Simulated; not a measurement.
# Au2Ba2As2, PBE with spin-orbit coupling: a self-consistent calculation at fixed positions

Program: an electronic-structure code (development build), plane waves with its own PAW datasets. The cell is a known structure type with other elements put in, at an estimated volume. It was generated, and needn't be a real material.

## Input

Lengths are in Å, energies in eV and positions fractional. Keys for the starting density, mixing and convergence are left out.

```yaml
crystal:
  lattice:
    - [4.540656, 0.0, 0.0]
    - [-2.270328, 3.932327, 0.0]
    - [0.0, 0.0, 8.895706]
  atoms:
    - { symbol: Au, position: [0.0, 0.0, 0.0] }
    - { symbol: Au, position: [0.0, 0.0, 0.5] }
    - { symbol: Ba, position: [0.3333, 0.6667, 0.25] }
    - { symbol: Ba, position: [0.6666, 0.3333, 0.75] }
    - { symbol: As, position: [0.3333, 0.6667, 0.75] }
    - { symbol: As, position: [0.6666, 0.3333, 0.25] }
kpoints:
  mp_grid: { grid: [5, 5, 2], shift: [0.0, 0.0, 0.5] }
magnetization:
  noncollinear: true
  spin_orbit: true
scf:
  occupations: { method: fermi_dirac, width: 0.0153 }
hamiltonian:
  pseudopotentials: { kind: paw_fr }
  xc: pbe
basis:
  ecutwfc: 420
```

## Result

- Free energy: -47991.7425 eV per cell, -7998.6237 eV per atom (its zero depends on the PAW datasets)
- Energy extrapolated to zero smearing: -47991.7374 eV per cell
- Valence electrons: 88
- k-points at the start of the run: 9
- Spin: spinor wavefunctions, with every site's spin moment under 0.01 μB

Electrons near each atom are the smooth valence density's integral over a sphere (radii in Å: Au 1.40, Ba 1.40, As 1.40). The spheres may overlap, only waves up to 11 Å⁻¹ are summed, and the values aren't ionic charges.

| Atom | Electrons |
|---|---|
| Au 1 | 17.68 |
| Au 2 | 17.68 |
| Ba 3 | 7.67 |
| Ba 4 | 7.67 |
| As 5 | 14.17 |
| As 6 | 14.17 |

Long-wave Fourier components of the smooth valence density, as its integral over the cell times exp(-iG·r), in electrons:

| h k l | d, Å | Re | Im |
|---|---|---|---|
| 0 0 2 | 4.448 | -6.25 | 0.00 |
| 0 1 0 | 3.932 | 11.7 | 0.00 |
| 1 0 0 | 3.932 | 11.6 | -0.01 |
| 1 -1 0 | 3.932 | 11.6 | -0.01 |
| 0 1 1 | 3.597 | -11.5 | 0.00 |
| 0 1 -1 | 3.597 | 11.5 | 0.00 |
| 1 0 1 | 3.597 | 11.5 | 0.00 |
| 1 0 -1 | 3.597 | -11.5 | 0.00 |
| 1 -1 1 | 3.597 | -11.5 | 0.00 |
| 1 -1 -1 | 3.597 | 11.5 | 0.00 |
| 0 1 2 | 2.946 | 36.3 | 0.00 |
| 0 1 -2 | 2.946 | 36.3 | 0.00 |
| 1 0 2 | 2.946 | 36.3 | 0.00 |
| 1 0 -2 | 2.946 | 36.3 | 0.00 |

This state isn't known to be the ground state.
